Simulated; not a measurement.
# Rh2EuSi2, PBEsol: a self-consistent calculation at fixed positions

Program: an electronic-structure code (development build), plane waves with its own PAW datasets. The cell is a known structure type with other elements put in, at an estimated volume. It was generated, and needn't be a real material.

## Input

Lengths are in Å, energies in eV and positions fractional. Keys for the starting density, mixing and convergence are left out.

```yaml
crystal:
  lattice:
    - [0.0, 4.16158681, 0.0]
    - [4.16158681, 0.0, 0.0]
    - [2.08079291, 2.08079291, -5.18901106]
  atoms:
    - { symbol: Rh, position: [0.75, 0.25, 0.5] }
    - { symbol: Rh, position: [0.25, 0.75, 0.5] }
    - { symbol: Eu, position: [0.0, 0.0, 0.0] }
    - { symbol: Si, position: [0.383, 0.383, 0.234] }
    - { symbol: Si, position: [0.617, 0.617, 0.766] }
kpoints:
  mp_grid: { grid: [5, 5, 4], shift: [0.5, 0.5, 0.0] }
magnetization:
  spin_polarized: false
scf:
  occupations: { method: fermi_dirac }
  lower_state_search: "off"
hamiltonian:
  pseudopotentials: { kind: paw }
  xc: pbesol
basis:
  ecutwfc: 420
```

## Result

- Free energy: -22583.5162 eV per cell, -4516.7032 eV per atom (its zero depends on the PAW datasets)
- Energy extrapolated to zero smearing: -22583.0703 eV per cell
- Valence electrons: 59
- k-points at the start of the run: 33
- Spin: not polarised

Electrons near each atom are the smooth valence density's integral over a sphere (radii in Å: Rh 1.40, Eu 1.40, Si 1.40). The spheres may overlap, only waves up to 11 Å⁻¹ are summed, and the values aren't ionic charges.

| Atom | Electrons |
|---|---|
| Rh 1 | 16.31 |
| Rh 2 | 16.31 |
| Eu 3 | 14.71 |
| Si 4 | 3.59 |
| Si 5 | 3.59 |

Long-wave Fourier components of the smooth valence density, as its integral over the cell times exp(-iG·r), in electrons:

| h k l | d, Å | Re | Im |
|---|---|---|---|
| 0 0 1 | 5.189 | -14.8 | 0.00 |
| 0 1 0 | 3.863 | 8.92 | 0.00 |
| 0 1 1 | 3.863 | 8.92 | 0.00 |
| 1 0 0 | 3.863 | 8.92 | 0.00 |
| 1 0 1 | 3.863 | 8.92 | 0.00 |
| 1 1 1 | 2.943 | -9.65 | 0.00 |
| 1 -1 0 | 2.943 | -9.65 | 0.00 |
| 0 1 -1 | 2.660 | 9.33 | 0.00 |
| 1 0 -1 | 2.660 | 9.33 | 0.00 |
| 0 1 2 | 2.660 | 9.33 | 0.00 |
| 1 0 2 | 2.660 | 9.33 | 0.00 |
| 0 0 2 | 2.595 | 25.5 | 0.00 |
| 1 1 0 | 2.560 | 26.6 | 0.00 |
| 1 -1 1 | 2.560 | 26.6 | 0.00 |

This state isn't known to be the ground state.
